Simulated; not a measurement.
# ZnF3, a composed functional: a self-consistent calculation at fixed positions

Program: an electronic-structure code (development build), plane waves with its own PAW datasets. The system is an isolated atom, molecule or cluster in a periodic box.

## Input

Lengths are in Å, energies in eV and positions fractional. Keys for the starting density, mixing and convergence are left out.

```yaml
crystal:
  lattice:
    - [14.713708, 0.0, 0.0]
    - [0.0, 14.713708, 0.0]
    - [0.0, 0.0, 14.713708]
  atoms:
    - { symbol: Zn, position: [0.5, 0.5, 0.5] }
    - { symbol: F, position: [0.615920292, 0.5, 0.547622005] }
    - { symbol: F, position: [0.442039854, 0.600389918, 0.547622005] }
    - { symbol: F, position: [0.442039854, 0.399610082, 0.547622005] }
kpoints:
  mp_grid: { grid: [1, 1, 1], shift: [0.0, 0.0, 0.0] }
magnetization:
  spin_polarized: false
scf:
  occupations: { method: fermi_dirac, width: 0.0514 }
  lower_state_search: "off"
hamiltonian:
  pseudopotentials: { kind: paw }
  xc: { exchange: r2scan, correlation: pbesol }
total_charge: -1
basis:
  ecutwfc: 500
```

## Result

- Free energy: -5766.9419 eV per cell, -1441.7355 eV per atom (its zero depends on the PAW datasets)
- Energy extrapolated to zero smearing: -5766.9419 eV per cell
- Valence electrons: 34
- k-points at the start of the run: 1
- Spin: not polarised

Electrons near each atom are the smooth valence density's integral over a sphere (radii in Å: Zn 1.40, F 0.96). The spheres may overlap, only waves up to 11 Å⁻¹ are summed, and the values aren't ionic charges.

| Atom | Electrons |
|---|---|
| Zn 1 | 11.93 |
| F 2 | 6.73 |
| F 3 | 6.73 |
| F 4 | 6.73 |

Long-wave Fourier components of the smooth valence density, as its integral over the cell times exp(-iG·r), in electrons:

| h k l | d, Å | Re | Im |
|---|---|---|---|
| 0 0 1 | 14.714 | -32.5 | 6.61 |
| 0 1 0 | 14.714 | -30.6 | 0.00 |
| 1 0 0 | 14.714 | -30.6 | -0.35 |
| 0 1 1 | 10.404 | 29.3 | -5.68 |
| 0 1 -1 | 10.404 | 29.3 | 5.68 |
| 1 0 1 | 10.404 | 29.4 | -5.35 |
| 1 0 -1 | 10.404 | 29.2 | 6.02 |
| 1 1 0 | 10.404 | 27.5 | -0.67 |
| 1 -1 0 | 10.404 | 27.5 | -0.67 |
| 1 1 1 | 8.495 | -26.2 | 5.46 |
| 1 1 -1 | 8.495 | -26.6 | -4.20 |
| 1 -1 1 | 8.495 | -26.2 | 5.46 |
| 1 -1 -1 | 8.495 | -26.6 | -4.20 |
| 0 0 2 | 7.357 | 28.4 | -12.1 |

This state isn't known to be the ground state.
